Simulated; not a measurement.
# IrMn3N, r2SCAN: a self-consistent calculation at fixed positions

Program: an electronic-structure code (development build), plane waves with its own PAW datasets. The cell is a known structure type with other elements put in, then strained and with its atoms displaced. It was generated, and needn't be a real material.

## Input

Lengths are in Å, energies in eV and positions fractional. Keys for the starting density, mixing and convergence are left out.

```yaml
crystal:
  lattice:
    - [4.044048, 0.064575, 0.078452]
    - [0.064575, 3.988653, -0.004284]
    - [0.078452, -0.004284, 3.797076]
  atoms:
    - { symbol: Ir, position: [0.987915, 0.998431, 0.005259] }
    - { symbol: Mn, position: [0.991591, 0.486388, 0.516318] }
    - { symbol: Mn, position: [0.489693, 0.003811, 0.507198] }
    - { symbol: Mn, position: [0.487702, 0.504691, 0.992067] }
    - { symbol: "N", position: [0.491394, 0.487021, 0.506551] }
kpoints:
  mp_grid: { grid: [5, 5, 5], shift: [0.5, 0.0, 0.5] }
magnetization:
  spin_polarized: false
scf:
  occupations: { method: fermi_dirac, width: 0.0302 }
  lower_state_search: "off"
hamiltonian:
  pseudopotentials: { kind: paw }
  xc: r2scan
basis:
  ecutwfc: 500
```

## Result

- Free energy: -24043.5591 eV per cell, -4808.7118 eV per atom (its zero depends on the PAW datasets)
- Energy extrapolated to zero smearing: -24043.5467 eV per cell
- Valence electrons: 67
- k-points at the start of the run: 63
- Spin: not polarised

Electrons near each atom are the smooth valence density's integral over a sphere (radii in Å: Ir 1.40, Mn 1.40, N 1.02). The spheres may overlap, only waves up to 11 Å⁻¹ are summed, and the values aren't ionic charges.

| Atom | Electrons |
|---|---|
| Ir 1 | 15.85 |
| Mn 2 | 14.77 |
| Mn 3 | 14.84 |
| Mn 4 | 15.10 |
| N 5 | 5.15 |

Long-wave Fourier components of the smooth valence density, as its integral over the cell times exp(-iG·r), in electrons:

| h k l | d, Å | Re | Im |
|---|---|---|---|
| 1 0 0 | 4.040 | -3.45 | -0.34 |
| 0 1 0 | 3.987 | -3.41 | -1.17 |
| 0 0 1 | 3.795 | -3.42 | 2.10 |
| 1 1 0 | 2.885 | 2.63 | -0.07 |
| 1 0 1 | 2.823 | 2.55 | -0.14 |
| 1 -1 0 | 2.793 | 2.37 | 1.02 |
| 0 1 -1 | 2.753 | 2.13 | 3.21 |
| 0 1 1 | 2.744 | 2.30 | 0.23 |
| 1 0 -1 | 2.712 | 2.21 | 0.56 |
| 1 1 1 | 2.326 | 30.4 | 1.24 |
| 1 -1 1 | 2.282 | 29.6 | 0.97 |
| 1 1 -1 | 2.268 | 29.3 | 3.07 |
| 1 -1 -1 | 2.218 | 28.8 | 2.77 |
| 2 0 0 | 2.020 | 30.2 | 4.02 |

This state isn't known to be the ground state.
